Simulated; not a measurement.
# Cd2Ge2Li4S8, RPBE: a self-consistent calculation at fixed positions

Program: an electronic-structure code (development build), plane waves with its own PAW datasets. The cell is strained, with displaced atoms. It was generated, and needn't be a real material.

## Input

Lengths are in Å, energies in eV and positions fractional. Keys for the starting density, mixing and convergence are left out.

```yaml
crystal:
  lattice:
    - [7.993008, 0.185279, 0.078324]
    - [0.164024, 7.14842, 0.10818]
    - [0.06447, 0.100583, 6.069041]
  atoms:
    - { symbol: Cd, position: [0.97099, 0.851324, 0.369584] }
    - { symbol: Cd, position: [0.505792, 0.135403, 0.870952] }
    - { symbol: Ge, position: [0.492749, 0.859573, 0.362989] }
    - { symbol: Ge, position: [0.006285, 0.164959, 0.877757] }
    - { symbol: Li, position: [0.763909, 0.661194, 0.884724] }
    - { symbol: Li, position: [0.765625, 0.326723, 0.362228] }
    - { symbol: Li, position: [0.235116, 0.685683, 0.879411] }
    - { symbol: Li, position: [0.2668, 0.331118, 0.400153] }
    - { symbol: S, position: [0.998183, 0.853672, 0.780832] }
    - { symbol: S, position: [0.503593, 0.155956, 0.292268] }
    - { symbol: S, position: [0.733727, 0.670115, 0.256783] }
    - { symbol: S, position: [0.75719, 0.319432, 0.748683] }
    - { symbol: S, position: [0.2727, 0.69234, 0.25536] }
    - { symbol: S, position: [0.225983, 0.344976, 0.747154] }
    - { symbol: S, position: [0.49294, 0.819104, 0.729513] }
    - { symbol: S, position: [0.008009, 0.204322, 0.212485] }
kpoints:
  mp_grid: { grid: [3, 3, 3], shift: [0.0, 0.5, 0.5] }
magnetization:
  spin_polarized: false
scf:
  occupations: { method: fermi_dirac }
  lower_state_search: "off"
hamiltonian:
  pseudopotentials: { kind: paw }
  xc: rpbe
basis:
  ecutwfc: 420
```

## Result

- Free energy: -33205.4021 eV per cell, -2075.3376 eV per atom (its zero depends on the PAW datasets)
- Energy extrapolated to zero smearing: -33205.4021 eV per cell
- Valence electrons: 128
- k-points at the start of the run: 14
- Spin: not polarised

Electrons near each atom are the smooth valence density's integral over a sphere (radii in Å: Cd 1.40, Ge 1.40, Li 1.40, S 1.32). The spheres may overlap, only waves up to 11 Å⁻¹ are summed, and the values aren't ionic charges.

| Atom | Electrons |
|---|---|
| Cd 1 | 18.70 |
| Cd 2 | 18.73 |
| Ge 3 | 13.22 |
| Ge 4 | 13.25 |
| Li 5 | 2.82 |
| Li 6 | 2.94 |
| Li 7 | 2.98 |
| Li 8 | 3.04 |
| S 9 | 5.40 |
| S 10 | 5.47 |
| S 11 | 5.38 |
| S 12 | 5.36 |
| S 13 | 5.33 |
| S 14 | 5.36 |
| S 15 | 5.43 |
| S 16 | 5.55 |

Long-wave Fourier components of the smooth valence density, as the integral over the cell of the density times exp(-iG·r), in electrons:

| h k l | d, Å | Re | Im |
|---|---|---|---|
| 1 0 0 | 7.986 | -0.10 | 2.69 |
| 0 1 0 | 7.140 | 33.0 | -0.17 |
| 0 0 1 | 6.066 | 0.67 | -0.61 |
| 1 1 0 | 5.448 | -4.55 | 5.83 |
| 1 -1 0 | 5.206 | -2.26 | -3.06 |
| 1 0 1 | 4.876 | -0.66 | -6.44 |
| 1 0 -1 | 4.786 | -4.95 | 3.91 |
| 0 1 1 | 4.695 | 28.0 | -25.3 |
| 0 1 -1 | 4.554 | -27.0 | -24.1 |
| 1 1 1 | 4.129 | -1.82 | -6.06 |
| 2 0 0 | 3.993 | 43.6 | 4.80 |
| 1 1 -1 | 3.981 | -1.89 | -0.58 |
| 1 -1 -1 | 3.970 | -4.91 | 6.64 |
| 1 -1 1 | 3.931 | -5.31 | -5.14 |

This state isn't known to be the ground state.
